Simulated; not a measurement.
# LuCu5, r2SCAN0: a self-consistent calculation at fixed positions

Program: an electronic-structure code (development build), plane waves with its own PAW datasets. The cell matches entry 1524585 of the Crystallography Open Database, at 0.985 times its volume per atom.

## Input

Lengths are in Å, energies in eV and positions fractional. Keys for the starting density, mixing and convergence are left out.

```yaml
crystal:
  lattice:
    - [0.0, 3.466882, 3.466882]
    - [3.466882, 0.0, 3.466882]
    - [3.466882, 3.466882, 0.0]
  atoms:
    - { symbol: Lu, position: [0.0, 0.0, 0.0], spin: 0.0 }
    - { symbol: Cu, position: [0.625, 0.625, 0.625], spin: 1.0 }
    - { symbol: Cu, position: [0.125, 0.625, 0.625], spin: 1.0 }
    - { symbol: Cu, position: [0.625, 0.625, 0.125], spin: 1.0 }
    - { symbol: Cu, position: [0.625, 0.125, 0.625], spin: 1.0 }
    - { symbol: Cu, position: [0.25, 0.25, 0.25], spin: 1.0 }
kpoints:
  mp_grid: { grid: [3, 3, 3], shift: [0, 0, 0] }
magnetization:
  spin_polarized: true
scf:
  occupations: { method: methfessel_paxton, width: 0.0407 }
hamiltonian:
  pseudopotentials: { kind: paw }
  xc: r2scan0
basis:
  ecutwfc: 500
```

## Result

The hybrid ran on the mesh above. Its free energy and density were then corrected to a 5×5×5 mesh, by adding the change that an r2SCAN run showed between the two meshes.

- Free energy: -47884.9362 eV per cell, -7980.8227 eV per atom (its zero depends on the PAW datasets)
- Valence electrons: 120
- Spin: collinear
- Total spin moment of the cell: about 1.2 μB

Electrons near each atom are the smooth valence density's integral over a sphere (radii in Å: Lu 1.40, Cu 1.40). The spheres may overlap, only waves up to 11 Å⁻¹ are summed, and the values aren't ionic charges. The spin moments are the program's own, from other spheres that don't overlap.

| Atom | Electrons | Spin moment, μB |
|---|---|---|
| Lu 1 | 22.72 | 0.20 |
| Cu 2 | 18.93 | 0.17 |
| Cu 3 | 18.93 | 0.17 |
| Cu 4 | 18.93 | 0.16 |
| Cu 5 | 18.93 | 0.17 |
| Cu 6 | 18.30 | 0.14 |

Long-wave Fourier components of the smooth valence density, as its integral over the cell times exp(-iG·r), in electrons:

| h k l | d, Å | Re | Im |
|---|---|---|---|
| 0 0 1 | 4.003 | -3.28 | 6.74 |
| 0 1 0 | 4.003 | -3.26 | 6.73 |
| 1 0 0 | 4.003 | -3.26 | 6.73 |
| 1 1 1 | 4.003 | -3.26 | -6.73 |
| 0 1 1 | 3.467 | 2.96 | 0.00 |
| 1 0 1 | 3.467 | 2.96 | 0.00 |
| 1 1 0 | 3.467 | 2.96 | 0.00 |
| 1 2 1 | 2.451 | 28.2 | 0.00 |
| 2 1 1 | 2.451 | 28.2 | 0.00 |
| 0 1 -1 | 2.451 | 28.2 | 0.00 |
| 1 0 -1 | 2.451 | 28.2 | 0.00 |
| 1 1 2 | 2.451 | 28.2 | 0.00 |
| 1 -1 0 | 2.451 | 28.2 | 0.00 |
| 0 1 2 | 2.091 | 29.9 | 28.5 |

This state isn't known to be the ground state.
